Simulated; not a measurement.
# ReI6K2, r2SCAN: a self-consistent calculation at fixed positions

Program: an electronic-structure code (development build), plane waves with its own PAW datasets. The cell is a known structure type with other elements put in, at an estimated volume. It was generated, and needn't be a real material.

## Input

Lengths are in Å, energies in eV and positions fractional. Keys for the starting density, mixing and convergence are left out.

```yaml
crystal:
  lattice:
    - [0.0, 5.588951, 5.588951]
    - [5.588951, 0.0, 5.588951]
    - [5.588951, 5.588951, 0.0]
  atoms:
    - { symbol: Re, position: [0.0, 0.0, 0.0] }
    - { symbol: I, position: [0.761, 0.239, 0.239] }
    - { symbol: I, position: [0.239, 0.761, 0.239] }
    - { symbol: I, position: [0.239, 0.761, 0.761] }
    - { symbol: I, position: [0.761, 0.239, 0.761] }
    - { symbol: I, position: [0.239, 0.239, 0.761] }
    - { symbol: I, position: [0.761, 0.761, 0.239] }
    - { symbol: K, position: [0.25, 0.25, 0.25] }
    - { symbol: K, position: [0.75, 0.75, 0.75] }
kpoints:
  mp_grid: { grid: [3, 3, 3], shift: [0.0, 0.0, 0.0] }
magnetization:
  spin_polarized: false
scf:
  occupations: { method: fermi_dirac, width: 0.0283 }
  lower_state_search: "off"
hamiltonian:
  pseudopotentials: { kind: paw }
  xc: r2scan
basis:
  ecutwfc: 500
```

## Result

- Free energy: -59139.8896 eV per cell, -6571.0988 eV per atom (its zero depends on the PAW datasets)
- Energy extrapolated to zero smearing: -59139.8775 eV per cell
- Valence electrons: 135
- k-points at the start of the run: 4
- Spin: not polarised

Electrons near each atom are the smooth valence density's integral over a sphere (radii in Å: Re 1.40, I 1.40, K 1.40). The spheres may overlap, only waves up to 11 Å⁻¹ are summed, and the values aren't ionic charges.

| Atom | Electrons |
|---|---|
| Re 1 | 13.54 |
| I 2 | 15.14 |
| I 3 | 15.14 |
| I 4 | 15.14 |
| I 5 | 15.14 |
| I 6 | 15.14 |
| I 7 | 15.14 |
| K 8 | 7.78 |
| K 9 | 7.78 |

Long-wave Fourier components of the smooth valence density, as the integral over the cell of the density times exp(-iG·r), in electrons:

| h k l | d, Å | Re | Im |
|---|---|---|---|
| 0 0 1 | 6.454 | 19.1 | 0.00 |
| 0 1 0 | 6.454 | 19.1 | 0.00 |
| 1 0 0 | 6.454 | 19.1 | 0.00 |
| 1 1 1 | 6.454 | 19.1 | 0.00 |
| 0 1 1 | 5.589 | 26.9 | 0.00 |
| 1 0 1 | 5.589 | 26.9 | 0.00 |
| 1 1 0 | 5.589 | 26.9 | 0.00 |
| 0 1 -1 | 3.952 | -1.79 | 0.00 |
| 1 0 -1 | 3.952 | -1.79 | 0.00 |
| 1 1 2 | 3.952 | -1.79 | 0.00 |
| 1 -1 0 | 3.952 | -1.79 | 0.00 |
| 1 2 1 | 3.952 | -1.79 | 0.00 |
| 2 1 1 | 3.952 | -1.79 | 0.00 |
| 0 1 2 | 3.370 | 7.68 | 0.00 |

This state isn't known to be the ground state.
